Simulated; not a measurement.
# Sn3Rh3Er3, LDA: a self-consistent calculation at fixed positions

Program: an electronic-structure code (development build), plane waves with its own PAW datasets. The cell matches entry 7222607 of the Crystallography Open Database, at 1.016 times its volume per atom.

## Input

Lengths are in Å, energies in eV and positions fractional. Keys for the starting density, mixing and convergence are left out.

```yaml
crystal:
  lattice:
    - [7.573583, 0.0, 0.0]
    - [-3.786792, 6.558916, 0.0]
    - [0.0, 0.0, 3.74165]
  atoms:
    - { symbol: Sn, position: [0.2642, 0.0, 0.5] }
    - { symbol: Sn, position: [0.7358, 0.7358, 0.5] }
    - { symbol: Sn, position: [0.0, 0.2642, 0.5] }
    - { symbol: Rh, position: [0.6667, 0.3333, 0.5] }
    - { symbol: Rh, position: [0.3333, 0.6667, 0.5] }
    - { symbol: Er, position: [0.59722, 0.0, 0.0] }
    - { symbol: Er, position: [0.40278, 0.40278, 0.0] }
    - { symbol: Er, position: [0.0, 0.59722, 0.0] }
    - { symbol: Rh, position: [0.0, 0.0, 0.0] }
kpoints:
  mp_grid: { grid: [3, 3, 5], shift: [0.0, 0.0, 0.5] }
magnetization:
  spin_polarized: false
scf:
  occupations: { method: fermi_dirac }
  lower_state_search: "off"
hamiltonian:
  pseudopotentials: { kind: paw }
  xc: lda
basis:
  ecutwfc: 420
```

## Result

- Free energy: -72067.5567 eV per cell, -8007.5063 eV per atom (its zero depends on the PAW datasets)
- Energy extrapolated to zero smearing: -72066.7142 eV per cell
- Valence electrons: 159
- k-points at the start of the run: 12
- Spin: not polarised

Electrons near each atom are the smooth valence density's integral over a sphere (radii in Å: Sn 1.40, Rh 1.40, Er 1.40). The spheres may overlap, only waves up to 11 Å⁻¹ are summed, and the values aren't ionic charges.

| Atom | Electrons |
|---|---|
| Sn 1 | 12.43 |
| Sn 2 | 12.42 |
| Sn 3 | 12.43 |
| Rh 4 | 16.28 |
| Rh 5 | 16.28 |
| Er 6 | 20.10 |
| Er 7 | 20.10 |
| Er 8 | 20.10 |
| Rh 9 | 16.40 |

Long-wave Fourier components of the smooth valence density, as its integral over the cell times exp(-iG·r), in electrons:

| h k l | d, Å | Re | Im |
|---|---|---|---|
| 1 -1 0 | 6.559 | -2.60 | 0.00 |
| 0 1 0 | 6.559 | -2.58 | 0.00 |
| 1 0 0 | 6.559 | -2.58 | 0.00 |
| 1 -2 0 | 3.787 | 5.19 | 13.5 |
| 2 -1 0 | 3.787 | 5.19 | -13.5 |
| 1 1 0 | 3.787 | 5.19 | 13.5 |
| 0 0 1 | 3.742 | 7.91 | 0.00 |
| 2 -2 0 | 3.280 | 17.4 | 0.00 |
| 0 2 0 | 3.280 | 17.4 | 0.00 |
| 2 0 0 | 3.280 | 17.4 | 0.00 |
| 1 -1 1 | 3.250 | 6.04 | 0.00 |
| 1 -1 -1 | 3.250 | 6.04 | 0.00 |
| 0 1 1 | 3.250 | 6.03 | 0.00 |
| 0 1 -1 | 3.250 | 6.03 | 0.00 |

This state isn't known to be the ground state.
